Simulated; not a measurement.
# LaBr6ScRb2, HSE06: a self-consistent calculation at fixed positions

Program: an electronic-structure code (development build), plane waves with its own PAW datasets. The cell is a known structure type with other elements put in, at an estimated volume. It was generated, and needn't be a real material.

## Input

Lengths are in Å, energies in eV and positions fractional. Keys for the starting density, mixing and convergence are left out.

```yaml
crystal:
  lattice:
    - [0.0, 7.783621, 0.0]
    - [7.783621, 0.0, 0.0]
    - [3.89181, 3.89181, -5.576627]
  atoms:
    - { symbol: La, position: [0.0, 0.0, 0.0] }
    - { symbol: Br, position: [0.2501, 0.2501, 0.4998] }
    - { symbol: Br, position: [0.7499, 0.7499, 0.5002] }
    - { symbol: Sc, position: [0.5, 0.5, 0.0] }
    - { symbol: Br, position: [0.2507, 0.2507, 0.0] }
    - { symbol: Br, position: [0.2507, 0.7493, 0.0] }
    - { symbol: Br, position: [0.7493, 0.7493, 0.0] }
    - { symbol: Br, position: [0.7493, 0.2507, 0.0] }
    - { symbol: Rb, position: [0.75, 0.25, 0.5] }
    - { symbol: Rb, position: [0.25, 0.75, 0.5] }
kpoints:
  mp_grid: { grid: [2, 2, 2], shift: [0, 0, 0] }
magnetization:
  spin_polarized: false
scf:
  occupations: { method: fermi_dirac }
hamiltonian:
  pseudopotentials: { kind: paw }
  xc: hse06
basis:
  ecutwfc: 420
```

## Result

The hybrid ran on the mesh above. Its free energy and density were then corrected to a 3×3×3 mesh, by adding the change that a PBE run showed between the two meshes.

- Free energy: -31656.5630 eV per cell, -3165.6563 eV per atom (its zero depends on the PAW datasets)
- Valence electrons: 82
- k-points at the start of the run: 4
- Spin: not polarised

Electrons near each atom are the smooth valence density's integral over a sphere (radii in Å: La 1.40, Br 1.40, Sc 1.40, Rb 1.40). The spheres may overlap, only waves up to 11 Å⁻¹ are summed, and the values aren't ionic charges.

| Atom | Electrons |
|---|---|
| La 1 | 8.37 |
| Br 2 | 6.18 |
| Br 3 | 6.18 |
| Sc 4 | 9.46 |
| Br 5 | 6.19 |
| Br 6 | 6.19 |
| Br 7 | 6.19 |
| Br 8 | 6.19 |
| Rb 9 | 7.43 |
| Rb 10 | 7.43 |

Long-wave Fourier components of the smooth valence density, as its integral over the cell times exp(-iG·r), in electrons:

| h k l | d, Å | Re | Im |
|---|---|---|---|
| 0 1 0 | 6.383 | -1.04 | 0.00 |
| 0 1 1 | 6.383 | -1.04 | 0.00 |
| 1 0 0 | 6.383 | -1.04 | 0.00 |
| 1 0 1 | 6.383 | -1.04 | 0.00 |
| 0 0 1 | 5.577 | 14.2 | 0.00 |
| 1 1 1 | 5.504 | 14.1 | 0.00 |
| 1 -1 0 | 5.504 | 14.1 | 0.00 |
| 1 1 0 | 3.917 | 15.8 | 0.00 |
| 1 -1 1 | 3.917 | 15.8 | 0.00 |
| 1 -1 -1 | 3.917 | 15.8 | 0.00 |
| 1 1 2 | 3.917 | 15.8 | 0.00 |
| 0 2 1 | 3.892 | 15.7 | 0.00 |
| 2 0 1 | 3.892 | 15.7 | 0.00 |
| 0 1 2 | 3.355 | -2.14 | 0.00 |

This state isn't known to be the ground state.
